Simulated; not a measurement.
# Si8Tm4, PBE: a self-consistent calculation at fixed positions

Program: an electronic-structure code (development build), plane waves with its own PAW datasets. The cell is disordered. It was generated, and needn't be a real material.

## Input

Lengths are in Å, energies in eV and positions fractional. Keys for the starting density, mixing and convergence are left out.

```yaml
crystal:
  lattice:
    - [5.485912, 0.341803, 0.652404]
    - [-0.144186, 6.615021, -0.36558]
    - [0.361787, -2.223944, 6.397005]
  atoms:
    - { symbol: Si, position: [0.58761, 0.665683, 0.264897] }
    - { symbol: Si, position: [0.200477, 0.896202, 0.622209] }
    - { symbol: Si, position: [0.975479, 0.926505, 0.372303] }
    - { symbol: Si, position: [0.004317, 0.096438, 0.978094] }
    - { symbol: Si, position: [0.864207, 0.413361, 0.28971] }
    - { symbol: Si, position: [0.777797, 0.864179, 0.086279] }
    - { symbol: Si, position: [0.196785, 0.217242, 0.494633] }
    - { symbol: Si, position: [0.593922, 0.29241, 0.500723] }
    - { symbol: Tm, position: [0.831353, 0.415023, 0.850042] }
    - { symbol: Tm, position: [0.450952, 0.200796, 0.104574] }
    - { symbol: Tm, position: [0.285913, 0.700018, 0.986315] }
    - { symbol: Tm, position: [0.718823, 0.791961, 0.668174] }
kpoints:
  mp_grid: { grid: [4, 3, 3], shift: [0.5, 0.5, 0.5] }
magnetization:
  spin_polarized: false
scf:
  occupations: { method: fermi_dirac }
  lower_state_search: "off"
hamiltonian:
  pseudopotentials: { kind: paw }
  xc: pbe
basis:
  ecutwfc: 420
```

## Result

- Free energy: -56731.1095 eV per cell, -4727.5925 eV per atom (its zero depends on the PAW datasets)
- Energy extrapolated to zero smearing: -56730.4606 eV per cell
- Valence electrons: 124
- k-points at the start of the run: 18
- Spin: not polarised

Electrons near each atom are the smooth valence density's integral over a sphere (radii in Å: Si 1.40, Tm 1.40). The spheres may overlap, only waves up to 11 Å⁻¹ are summed, and the values aren't ionic charges.

| Atom | Electrons |
|---|---|
| Si 1 | 3.64 |
| Si 2 | 3.43 |
| Si 3 | 3.75 |
| Si 4 | 3.77 |
| Si 5 | 3.64 |
| Si 6 | 3.93 |
| Si 7 | 3.57 |
| Si 8 | 3.49 |
| Tm 9 | 21.15 |
| Tm 10 | 21.13 |
| Tm 11 | 21.03 |
| Tm 12 | 21.16 |

Long-wave Fourier components of the smooth valence density, as its integral over the cell times exp(-iG·r), in electrons:

| h k l | d, Å | Re | Im |
|---|---|---|---|
| 0 0 1 | 6.181 | 33.1 | 16.6 |
| 0 1 0 | 6.100 | -7.19 | 8.32 |
| 0 1 -1 | 5.557 | 7.40 | 2.93 |
| 1 0 0 | 5.452 | -12.8 | 14.5 |
| 1 0 1 | 4.483 | -35.4 | -4.25 |
| 1 1 0 | 4.275 | -7.09 | -4.17 |
| 1 -1 1 | 4.024 | -41.5 | -11.3 |
| 1 -1 0 | 3.883 | -9.16 | -11.4 |
| 1 0 -1 | 3.783 | 15.6 | -31.7 |
| 1 1 -1 | 3.772 | -3.67 | 8.52 |
| 0 1 1 | 3.683 | -29.2 | -18.0 |
| 0 1 -2 | 3.329 | -3.60 | 26.7 |
| 1 1 1 | 3.306 | 36.0 | -3.82 |
| 0 2 -1 | 3.291 | 12.9 | -16.0 |

This state isn't known to be the ground state.
